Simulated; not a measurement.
# Te2LuK, r2SCAN: a self-consistent calculation at fixed positions

Program: an electronic-structure code (development build), plane waves with its own PAW datasets. The cell is a known structure type with other elements put in, at an estimated volume, with no exact symmetry. It was generated, and needn't be a real material.

## Input

Lengths are in Å, energies in eV and positions fractional. Keys for the starting density, mixing and convergence are left out.

```yaml
crystal:
  lattice:
    - [4.18976007, -0.00960218, 0.05200608]
    - [-2.10319642, 3.65228774, -0.0629846]
    - [0.10467619, -2.51305257, 8.09026063]
  atoms:
    - { symbol: Te, position: [0.231794, 0.462565, 0.697282] }
    - { symbol: Te, position: [0.753167, 0.531107, 0.300476] }
    - { symbol: Lu, position: [0.514297, 0.009053, 0.49967] }
    - { symbol: K, position: [0.011622, 0.992513, 0.997286] }
kpoints:
  mp_grid: { grid: [5, 5, 3], shift: [0.0, 0.5, 0.5] }
magnetization:
  spin_polarized: false
scf:
  occupations: { method: gaussian, width: 0.2481 }
  lower_state_search: "off"
hamiltonian:
  pseudopotentials: { kind: paw }
  xc: r2scan
basis:
  ecutwfc: 500
```

## Result

- Free energy: -30281.7676 eV per cell, -7570.4419 eV per atom (its zero depends on the PAW datasets)
- Energy extrapolated to zero smearing: -30281.7676 eV per cell
- Valence electrons: 66
- k-points at the start of the run: 38
- Spin: not polarised

Electrons near each atom are the smooth valence density's integral over a sphere (radii in Å: Te 1.40, Lu 1.40, K 1.40). The spheres may overlap, only waves up to 11 Å⁻¹ are summed, and the values aren't ionic charges.

| Atom | Electrons |
|---|---|
| Te 1 | 14.35 |
| Te 2 | 14.35 |
| Lu 3 | 22.93 |
| K 4 | 7.86 |

Long-wave Fourier components of the smooth valence density, as its integral over the cell times exp(-iG·r), in electrons:

| h k l | d, Å | Re | Im |
|---|---|---|---|
| 0 0 1 | 8.062 | -24.7 | 0.02 |
| 0 0 2 | 4.031 | 7.19 | 0.03 |
| 0 1 -1 | 3.617 | -10.6 | 1.32 |
| 1 0 0 | 3.592 | -11.5 | 1.34 |
| 1 -1 0 | 3.582 | -9.80 | 0.02 |
| 1 -1 1 | 3.515 | 3.16 | -1.90 |
| 0 1 0 | 3.472 | 3.37 | -1.21 |
| 1 0 -1 | 3.462 | 3.54 | -3.05 |
| 0 1 -2 | 3.151 | 40.8 | -0.90 |
| 1 0 1 | 3.125 | 40.8 | -0.85 |
| 1 -1 -1 | 3.075 | 39.7 | -0.96 |
| 1 -1 2 | 2.953 | -3.13 | 0.44 |
| 1 0 -2 | 2.886 | -1.87 | 1.40 |
| 0 1 1 | 2.884 | -2.54 | 1.49 |

This state isn't known to be the ground state.
